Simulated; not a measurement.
# Cl2V, PBE: a self-consistent calculation at fixed positions

Program: an electronic-structure code (development build), plane waves with its own PAW datasets. The cell is a known structure type with other elements put in, at an estimated volume. It was generated, and needn't be a real material.

## Input

Lengths are in Å, energies in eV and positions fractional. Keys for the starting density, mixing and convergence are left out.

```yaml
crystal:
  lattice:
    - [1.77769029, 3.07904848, 0.0]
    - [-1.77769029, 3.07904848, 0.0]
    - [0.0, -2.05269598, 5.7987123]
  atoms:
    - { symbol: Cl, position: [0.273, 0.273, 0.819] }
    - { symbol: Cl, position: [0.727, 0.727, 0.181] }
    - { symbol: V, position: [0.0, 0.0, 0.0], spin: 2, spin_axis: [1.0, 0.0, 0.0] }
kpoints:
  mp_grid: { grid: [6, 6, 3], shift: [0.5, 0.5, 0.5] }
magnetization:
  noncollinear: true
  spin_orbit: false
  spin_spiral: { q: [0.2, 0.0, 0.0] }
scf:
  occupations: { method: fermi_dirac }
hamiltonian:
  pseudopotentials: { kind: paw }
  xc: pbe
basis:
  ecutwfc: 420
```

## Result

- Free energy: -5073.9503 eV per cell, -1691.3168 eV per atom (its zero depends on the PAW datasets)
- Energy extrapolated to zero smearing: -5073.9498 eV per cell
- Valence electrons: 27
- k-points at the start of the run: 54
- Spin: spinor wavefunctions

Electrons near each atom are the smooth valence density's integral over a sphere (radii in Å: Cl 1.28, V 1.40). The spheres may overlap, only waves up to 11 Å⁻¹ are summed, and the values aren't ionic charges. The spin moments are the program's own, under a smooth weight round each atom that overlaps its neighbours', so an atom can show some of a neighbour's spin and they needn't add up to the total. Each is in the spiral's frame at its atom.

| Atom | Electrons | Spin moment (x, y, z), μB |
|---|---|---|
| Cl 1 | 6.46 | 0.13, 0.01, 0.00 |
| Cl 2 | 6.46 | 0.13, -0.01, 0.00 |
| V 3 | 12.69 | 2.26, 0.00, 0.00 |

Long-wave Fourier components of the smooth valence density, as the integral over the cell of the density times exp(-iG·r), in electrons:

| h k l | d, Å | Re | Im |
|---|---|---|---|
| 0 0 1 | 5.799 | 16.1 | 0.00 |
| 1 0 0 | 3.032 | 7.46 | 0.00 |
| 0 1 0 | 3.032 | 7.46 | 0.00 |
| 1 1 -1 | 3.032 | 7.46 | 0.00 |
| 1 0 -1 | 2.903 | 1.79 | 0.00 |
| 1 1 0 | 2.903 | 1.79 | 0.00 |
| 0 1 -1 | 2.903 | 1.79 | 0.00 |
| 0 0 2 | 2.899 | 4.01 | 0.00 |
| 1 0 1 | 2.513 | 11.7 | 0.00 |
| 0 1 1 | 2.513 | 11.7 | 0.00 |
| 1 1 -2 | 2.513 | 11.7 | 0.00 |
| 1 0 -2 | 2.306 | 3.88 | 0.00 |
| 1 1 1 | 2.306 | 3.88 | 0.00 |
| 0 1 -2 | 2.306 | 3.88 | 0.00 |

This state isn't known to be the ground state.
